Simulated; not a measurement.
# LuSnIr4, a composed functional: a self-consistent calculation at fixed positions

Program: an electronic-structure code (development build), plane waves with its own PAW datasets. The cell is a known structure type with other elements put in, at an estimated volume. It was generated, and needn't be a real material.

## Input

Lengths are in Å, energies in eV and positions fractional. Keys for the starting density, mixing and convergence are left out.

```yaml
crystal:
  lattice:
    - [0.0, 3.649355, 3.649355]
    - [3.649355, 0.0, 3.649355]
    - [3.649355, 3.649355, 0.0]
  atoms:
    - { symbol: Lu, position: [0.0, 0.0, 0.0] }
    - { symbol: Sn, position: [0.25, 0.25, 0.25] }
    - { symbol: Ir, position: [0.623, 0.623, 0.623] }
    - { symbol: Ir, position: [0.131, 0.623, 0.623] }
    - { symbol: Ir, position: [0.623, 0.623, 0.131] }
    - { symbol: Ir, position: [0.623, 0.131, 0.623] }
kpoints:
  mp_grid: { grid: [4, 4, 4], shift: [0.0, 0.0, 0.0] }
magnetization:
  spin_polarized: false
scf:
  occupations: { method: fermi_dirac, width: 0.0261 }
  lower_state_search: "off"
hamiltonian:
  pseudopotentials: { kind: paw }
  xc: { exchange: r2scan, correlation: pbesol }
basis:
  ecutwfc: 500
```

## Result

- Free energy: -68652.4455 eV per cell, -11442.0742 eV per atom (its zero depends on the PAW datasets)
- Energy extrapolated to zero smearing: -68652.4387 eV per cell
- Valence electrons: 107
- k-points at the start of the run: 8
- Spin: not polarised

Electrons near each atom are the smooth valence density's integral over a sphere (radii in Å: Lu 1.40, Sn 1.40, Ir 1.40). The spheres may overlap, only waves up to 11 Å⁻¹ are summed, and the values aren't ionic charges.

| Atom | Electrons |
|---|---|
| Lu 1 | 23.04 |
| Sn 2 | 12.28 |
| Ir 3 | 16.42 |
| Ir 4 | 16.42 |
| Ir 5 | 16.42 |
| Ir 6 | 16.42 |

Long-wave Fourier components of the smooth valence density, as its integral over the cell times exp(-iG·r), in electrons:

| h k l | d, Å | Re | Im |
|---|---|---|---|
| 0 1 0 | 4.214 | 1.38 | 7.23 |
| 1 0 0 | 4.214 | 1.38 | 7.23 |
| 0 0 1 | 4.214 | 1.38 | 7.23 |
| 1 1 1 | 4.214 | 1.38 | -7.23 |
| 1 1 0 | 3.649 | 10.8 | 0.00 |
| 0 1 1 | 3.649 | 10.8 | 0.00 |
| 1 0 1 | 3.649 | 10.8 | 0.00 |
| 1 -1 0 | 2.580 | 22.5 | 0.00 |
| 1 2 1 | 2.580 | 22.5 | 0.00 |
| 2 1 1 | 2.580 | 22.5 | 0.00 |
| 0 1 -1 | 2.580 | 22.5 | 0.00 |
| 1 0 -1 | 2.580 | 22.5 | 0.00 |
| 1 1 2 | 2.580 | 22.5 | 0.00 |
| 0 2 1 | 2.201 | 23.1 | 15.6 |

This state isn't known to be the ground state.
